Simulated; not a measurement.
# Co4As12, PBE: a self-consistent calculation at fixed positions

Program: an electronic-structure code (development build), plane waves with its own PAW datasets. The cell is strained, with displaced atoms. It was generated, and needn't be a real material.

## Input

Lengths are in Å, energies in eV and positions fractional. Keys for the starting density, mixing and convergence are left out.

```yaml
crystal:
  lattice:
    - [-4.004804, 4.01857, 4.021054]
    - [3.985331, -3.969662, 3.952673]
    - [4.002951, 3.967809, -3.972146]
  atoms:
    - { symbol: Co, position: [0.504954, 0.51652, 0.508013] }
    - { symbol: Co, position: [0.996771, 0.003528, 0.49612] }
    - { symbol: Co, position: [0.500395, 0.999398, 0.994836] }
    - { symbol: Co, position: [0.990188, 0.503601, 0.991261] }
    - { symbol: As, position: [0.507708, 0.147965, 0.345604] }
    - { symbol: As, position: [0.796706, 0.153097, 0.655384] }
    - { symbol: As, position: [0.498991, 0.855971, 0.652497] }
    - { symbol: As, position: [0.204232, 0.857253, 0.343707] }
    - { symbol: As, position: [0.351697, 0.504307, 0.150867] }
    - { symbol: As, position: [0.64687, 0.803904, 0.156424] }
    - { symbol: As, position: [0.64824, 0.499858, 0.851772] }
    - { symbol: As, position: [0.340143, 0.192783, 0.843702] }
    - { symbol: As, position: [0.155036, 0.352008, 0.499261] }
    - { symbol: As, position: [0.151291, 0.654686, 0.800018] }
    - { symbol: As, position: [0.845939, 0.646199, 0.504702] }
    - { symbol: As, position: [0.841437, 0.347009, 0.196958] }
kpoints:
  mp_grid: { grid: [3, 3, 3], shift: [0.0, 0.5, 0.0] }
magnetization:
  spin_polarized: false
scf:
  occupations: { method: fermi_dirac }
  lower_state_search: "off"
hamiltonian:
  pseudopotentials: { kind: paw }
  xc: pbe
basis:
  ecutwfc: 420
```

## Result

- Free energy: -78780.9379 eV per cell, -4923.8086 eV per atom (its zero depends on the PAW datasets)
- Energy extrapolated to zero smearing: -78780.9195 eV per cell
- Valence electrons: 248
- k-points at the start of the run: 14
- Spin: not polarised

Electrons near each atom are the smooth valence density's integral over a sphere (radii in Å: Co 1.39, As 1.40). The spheres may overlap, only waves up to 11 Å⁻¹ are summed, and the values aren't ionic charges.

| Atom | Electrons |
|---|---|
| Co 1 | 17.53 |
| Co 2 | 17.46 |
| Co 3 | 17.66 |
| Co 4 | 17.51 |
| As 5 | 14.42 |
| As 6 | 14.48 |
| As 7 | 14.51 |
| As 8 | 14.41 |
| As 9 | 14.41 |
| As 10 | 14.47 |
| As 11 | 14.44 |
| As 12 | 14.41 |
| As 13 | 14.41 |
| As 14 | 14.45 |
| As 15 | 14.44 |
| As 16 | 14.40 |

Long-wave Fourier components of the smooth valence density, as its integral over the cell times exp(-iG·r), in electrons:

| h k l | d, Å | Re | Im |
|---|---|---|---|
| 1 0 0 | 5.677 | -19.8 | 2.02 |
| 1 0 -1 | 5.657 | -17.7 | -0.82 |
| 1 -1 0 | 5.649 | -19.5 | 0.12 |
| 0 0 1 | 5.646 | -17.4 | 1.91 |
| 0 1 0 | 5.630 | -16.3 | 1.41 |
| 0 1 -1 | 5.608 | -17.5 | 1.40 |
| 1 -1 -1 | 3.994 | -41.1 | -2.18 |
| 1 -1 1 | 3.993 | -39.2 | -3.20 |
| 1 1 -1 | 3.987 | -37.9 | 2.96 |
| 2 -1 0 | 3.276 | -12.2 | -4.95 |
| 2 0 -1 | 3.276 | -12.4 | 0.84 |
| 2 -1 -1 | 3.272 | -15.3 | -0.06 |
| 1 0 1 | 3.270 | -13.2 | 0.62 |
| 1 1 0 | 3.265 | -13.8 | -3.75 |

This state isn't known to be the ground state.
